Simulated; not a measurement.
# DyPt, PBE: a self-consistent calculation at fixed positions

Program: an electronic-structure code (development build), plane waves with its own PAW datasets. The cell is a known structure type with other elements put in, then strained and with its atoms displaced. It was generated, and needn't be a real material.

## Input

Lengths are in Å, energies in eV and positions fractional. Keys for the starting density, mixing and convergence are left out.

```yaml
crystal:
  lattice:
    - [3.580046, 0.000161, 0.024329]
    - [0.000161, 3.586235, 0.043263]
    - [0.024329, 0.043263, 3.60607]
  atoms:
    - { symbol: Dy, position: [0.460681, 0.538862, 0.516873] }
    - { symbol: Pt, position: [0.019987, 0.011617, 0.879774] }
kpoints:
  mp_grid: { grid: [5, 5, 5], shift: [0.5, 0.0, 0.5] }
magnetization:
  spin_polarized: false
scf:
  occupations: { method: fermi_dirac }
  lower_state_search: "off"
hamiltonian:
  pseudopotentials: { kind: paw }
  xc: pbe
basis:
  ecutwfc: 420
```

## Result

- Free energy: -23126.5613 eV per cell, -11563.2807 eV per atom (its zero depends on the PAW datasets)
- Energy extrapolated to zero smearing: -23126.1649 eV per cell
- Valence electrons: 38
- k-points at the start of the run: 63
- Spin: not polarised

Electrons near each atom are the smooth valence density's integral over a sphere (radii in Å: Dy 1.40, Pt 1.40). The spheres may overlap, only waves up to 11 Å⁻¹ are summed, and the values aren't ionic charges.

| Atom | Electrons |
|---|---|
| Dy 1 | 17.98 |
| Pt 2 | 16.97 |

Long-wave Fourier components of the smooth valence density, as its integral over the cell times exp(-iG·r), in electrons:

| h k l | d, Å | Re | Im |
|---|---|---|---|
| 0 0 1 | 3.605 | -4.99 | 10.2 |
| 0 1 0 | 3.586 | -1.15 | 2.52 |
| 1 0 0 | 3.580 | -1.23 | -5.08 |
| 0 1 1 | 2.573 | 17.7 | 1.98 |
| 1 0 1 | 2.558 | 18.5 | 6.97 |
| 1 -1 0 | 2.534 | 18.8 | 4.73 |
| 1 1 0 | 2.533 | 19.9 | -1.76 |
| 1 0 -1 | 2.523 | 16.1 | -3.14 |
| 0 1 -1 | 2.512 | 17.0 | -8.12 |
| 1 1 1 | 2.099 | -3.36 | 4.57 |
| 1 -1 -1 | 2.080 | -2.91 | -10.0 |
| 1 -1 1 | 2.066 | -3.29 | 0.92 |
| 1 1 -1 | 2.047 | -5.11 | -6.33 |
| 0 0 2 | 1.802 | 7.62 | 3.62 |

This state isn't known to be the ground state.
